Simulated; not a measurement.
# Lu2Ca4C6Li2H2, a composed functional: a self-consistent calculation at fixed positions

Program: an electronic-structure code (development build), plane waves with its own PAW datasets. The cell is a stack of two films. It was generated, and needn't be a real material.

## Input

Lengths are in Å, energies in eV and positions fractional. Keys for the starting density, mixing and convergence are left out.

```yaml
crystal:
  lattice:
    - [6.629095, 0.110997, -0.131827]
    - [0.403824, -3.595409, -0.077597]
    - [-0.205043, 0.199859, 10.84564]
  atoms:
    - { symbol: Lu, position: [0.518598, 0.796603, 0.100193] }
    - { symbol: Lu, position: [0.98566, 0.036371, 0.133468] }
    - { symbol: Ca, position: [0.447533, 0.051319, 0.711238] }
    - { symbol: Ca, position: [0.577844, 0.066759, 0.363564] }
    - { symbol: Ca, position: [0.083252, 0.048303, 0.447793] }
    - { symbol: Ca, position: [0.951477, 0.06298, 0.806959] }
    - { symbol: C, position: [0.900611, 0.540758, 0.330708] }
    - { symbol: C, position: [0.114749, 0.524719, 0.682712] }
    - { symbol: C, position: [0.622665, 0.554924, 0.838616] }
    - { symbol: C, position: [0.394386, 0.56285, 0.487366] }
    - { symbol: C, position: [0.245396, 0.583067, 0.592267] }
    - { symbol: C, position: [0.751122, 0.532847, 0.924638] }
    - { symbol: Li, position: [0.257813, 0.566441, 0.934066] }
    - { symbol: Li, position: [0.766135, 0.557908, 0.593932] }
    - { symbol: H, position: [0.255197, 0.059528, 0.93441] }
    - { symbol: H, position: [0.748337, 0.050102, 0.588931] }
kpoints:
  mp_grid: { grid: [3, 5, 2], shift: [0.5, 0.5, 0.5] }
magnetization:
  spin_polarized: false
scf:
  occupations: { method: fermi_dirac }
  lower_state_search: "off"
hamiltonian:
  pseudopotentials: { kind: paw }
  xc: { exchange: r2scan, correlation: pbesol }
basis:
  ecutwfc: 500
```

## Result

- Free energy: -38767.7563 eV per cell, -2422.9848 eV per atom (its zero depends on the PAW datasets)
- Energy extrapolated to zero smearing: -38767.6664 eV per cell
- Valence electrons: 122
- k-points at the start of the run: 15
- Spin: not polarised

Electrons near each atom are the smooth valence density's integral over a sphere (radii in Å: Lu 1.40, Ca 1.40, C 1.06, Li 1.40, H 0.66). The spheres may overlap, only waves up to 11 Å⁻¹ are summed, and the values aren't ionic charges.

| Atom | Electrons |
|---|---|
| Lu 1 | 22.78 |
| Lu 2 | 22.68 |
| Ca 3 | 8.53 |
| Ca 4 | 8.48 |
| Ca 5 | 8.56 |
| Ca 6 | 8.56 |
| C 7 | 3.38 |
| C 8 | 4.08 |
| C 9 | 4.33 |
| C 10 | 3.77 |
| C 11 | 4.29 |
| C 12 | 4.29 |
| Li 13 | 2.90 |
| Li 14 | 2.81 |
| H 15 | 0.66 |
| H 16 | 0.67 |

Long-wave Fourier components of the smooth valence density, as its integral over the cell times exp(-iG·r), in electrons:

| h k l | d, Å | Re | Im |
|---|---|---|---|
| 0 0 1 | 10.833 | 16.6 | -13.8 |
| 1 0 0 | 6.597 | 0.54 | 4.30 |
| 1 0 -1 | 5.723 | -8.29 | 12.0 |
| 1 0 1 | 5.550 | 4.49 | 7.05 |
| 0 0 2 | 5.417 | 1.08 | -24.9 |
| 1 0 -2 | 4.259 | -1.61 | -7.23 |
| 1 0 2 | 4.117 | -10.7 | -3.06 |
| 0 0 3 | 3.611 | -18.5 | -36.1 |
| 0 1 0 | 3.600 | 29.4 | 10.7 |
| 0 1 -1 | 3.456 | 3.58 | 30.0 |
| 0 1 1 | 3.377 | 17.2 | -4.12 |
| 2 0 0 | 3.299 | 42.6 | -3.71 |
| 1 1 0 | 3.293 | 11.1 | -19.9 |
| 1 0 -3 | 3.215 | -16.5 | -8.08 |

This state isn't known to be the ground state.
